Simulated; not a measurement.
# Ba2CoO5NW, PBE: a self-consistent calculation at fixed positions

Program: an electronic-structure code (development build), plane waves with its own PAW datasets. The cell is a crystal's, with a point defect. It was generated, and needn't be a real material.

## Input

Lengths are in Å, energies in eV and positions fractional. Keys for the starting density, mixing and convergence are left out.

```yaml
crystal:
  lattice:
    - [-0.030024, 4.037325, 3.987993]
    - [4.039463, -0.055333, 4.013302]
    - [4.023149, 4.04632, -0.039019]
  atoms:
    - { symbol: Ba, position: [0.23009, 0.256427, 0.263847] }
    - { symbol: Ba, position: [0.746306, 0.762164, 0.741654] }
    - { symbol: Co, position: [0.010408, 0.9975, 0.989266] }
    - { symbol: O, position: [0.734964, 0.256501, 0.258819] }
    - { symbol: O, position: [0.260646, 0.734888, 0.243819] }
    - { symbol: O, position: [0.258868, 0.737407, 0.738315] }
    - { symbol: O, position: [0.733087, 0.270355, 0.733842] }
    - { symbol: O, position: [0.271168, 0.261643, 0.727493] }
    - { symbol: "N", position: [0.746176, 0.718125, 0.269291] }
    - { symbol: W, position: [0.479641, 0.519561, 0.500797] }
kpoints:
  mp_grid: { grid: [4, 4, 4], shift: [0.0, 0.0, 0.5] }
magnetization:
  spin_polarized: true
  magnetic_field: -12.71
scf:
  occupations: { method: fermi_dirac, width: 0.0189 }
hamiltonian:
  pseudopotentials: { kind: paw }
  xc: pbe
basis:
  ecutwfc: 420
```

## Result

- Free energy: -30637.0481 eV per cell, -3063.7048 eV per atom (its zero depends on the PAW datasets)
- Energy extrapolated to zero smearing: -30637.0441 eV per cell
- Valence electrons: 86
- k-points at the start of the run: 32
- Spin: collinear
- Total spin moment of the cell: about -3.9 μB

Electrons near each atom are the smooth valence density's integral over a sphere (radii in Å: Ba 1.40, Co 1.39, O 0.95, N 1.02, W 1.40). The spheres may overlap, only waves up to 11 Å⁻¹ are summed, and the values aren't ionic charges. The spin moments are the program's own, from other spheres that don't overlap.

| Atom | Electrons | Spin moment, μB |
|---|---|---|
| Ba 1 | 7.43 | 0.00 |
| Ba 2 | 7.43 | 0.00 |
| Co 3 | 16.39 | -2.66 |
| O 4 | 5.67 | -0.19 |
| O 5 | 5.73 | -0.12 |
| O 6 | 5.79 | -0.10 |
| O 7 | 5.70 | -0.14 |
| O 8 | 5.77 | -0.08 |
| N 9 | 4.89 | -0.37 |
| W 10 | 13.65 | 0.00 |

Long-wave Fourier components of the smooth valence density, as its integral over the cell times exp(-iG·r), in electrons:

| h k l | d, Å | Re | Im |
|---|---|---|---|
| 0 1 0 | 4.708 | 1.56 | 0.32 |
| 0 0 1 | 4.683 | 1.18 | 1.94 |
| 1 0 0 | 4.669 | 2.50 | -3.09 |
| 1 1 1 | 4.623 | 3.03 | -0.80 |
| 1 0 1 | 4.069 | 22.0 | -0.42 |
| 0 1 1 | 4.046 | 21.9 | 1.72 |
| 1 1 0 | 4.020 | 24.2 | -0.25 |
| 1 -1 0 | 2.886 | 15.4 | 0.41 |
| 0 1 -1 | 2.883 | 17.9 | -0.98 |
| 1 0 -1 | 2.857 | 17.4 | 0.03 |
| 1 1 2 | 2.853 | 15.4 | -0.60 |
| 1 2 1 | 2.847 | 17.5 | -1.29 |
| 2 1 1 | 2.837 | 17.3 | 0.92 |
| 1 -1 1 | 2.467 | 5.58 | -0.27 |

This state isn't known to be the ground state.
